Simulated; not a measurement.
# MnZrF4, r2SCAN: a self-consistent calculation at fixed positions

Program: an electronic-structure code (development build), plane waves with its own PAW datasets. The cell is a crystal's, with a point defect. It was generated, and needn't be a real material.

## Input

Lengths are in Å, energies in eV and positions fractional. Keys for the starting density, mixing and convergence are left out.

```yaml
crystal:
  lattice:
    - [4.779014, 0.069396, 0.01844]
    - [0.069396, 4.826068, 0.047369]
    - [0.012524, 0.032172, 3.259745]
  atoms:
    - { symbol: Mn, position: [0.038082, 0.003825, 0.986503] }
    - { symbol: Zr, position: [0.509276, 0.503264, 0.446385] }
    - { symbol: F, position: [0.289006, 0.271527, 0.941256] }
    - { symbol: F, position: [0.230623, 0.758117, 0.477331] }
    - { symbol: F, position: [0.693913, 0.685261, 0.049723] }
    - { symbol: F, position: [0.787939, 0.201992, 0.491653] }
kpoints:
  mp_grid: { grid: [4, 4, 6], shift: [0.5, 0.0, 0.5] }
magnetization:
  spin_polarized: false
scf:
  occupations: { method: fermi_dirac, width: 0.0329 }
  lower_state_search: "off"
hamiltonian:
  pseudopotentials: { kind: paw }
  xc: r2scan
total_charge: 2
basis:
  ecutwfc: 500
```

## Result

- Free energy: -11359.5950 eV per cell, -1893.2658 eV per atom (its zero depends on the PAW datasets)
- Energy extrapolated to zero smearing: -11359.5664 eV per cell
- Valence electrons: 53
- k-points at the start of the run: 48
- Spin: not polarised

Electrons near each atom are the smooth valence density's integral over a sphere (radii in Å: Mn 1.40, Zr 1.40, F 0.96). The spheres may overlap, only waves up to 11 Å⁻¹ are summed, and the values aren't ionic charges.

| Atom | Electrons |
|---|---|
| Mn 1 | 14.16 |
| Zr 2 | 10.70 |
| F 3 | 6.77 |
| F 4 | 6.82 |
| F 5 | 6.81 |
| F 6 | 6.73 |

Long-wave Fourier components of the smooth valence density, as its integral over the cell times exp(-iG·r), in electrons:

| h k l | d, Å | Re | Im |
|---|---|---|---|
| 0 1 0 | 4.824 | 3.00 | -0.41 |
| 1 0 0 | 4.777 | 2.35 | -2.80 |
| 1 1 0 | 3.444 | 19.2 | -4.46 |
| 1 -1 0 | 3.347 | 17.7 | -1.50 |
| 0 0 1 | 3.259 | 4.18 | -1.99 |
| 0 1 1 | 2.725 | 14.1 | 2.03 |
| 1 0 1 | 2.701 | 12.6 | -0.14 |
| 1 0 -1 | 2.683 | 6.27 | -5.01 |
| 0 1 -1 | 2.676 | 6.15 | -3.54 |
| 0 2 0 | 2.412 | -3.09 | -5.04 |
| 1 1 1 | 2.390 | -13.9 | -6.29 |
| 2 0 0 | 2.389 | -4.26 | -4.43 |
| 1 1 -1 | 2.345 | -10.5 | -1.95 |
| 1 -1 -1 | 2.345 | 21.5 | -4.43 |

This state isn't known to be the ground state.
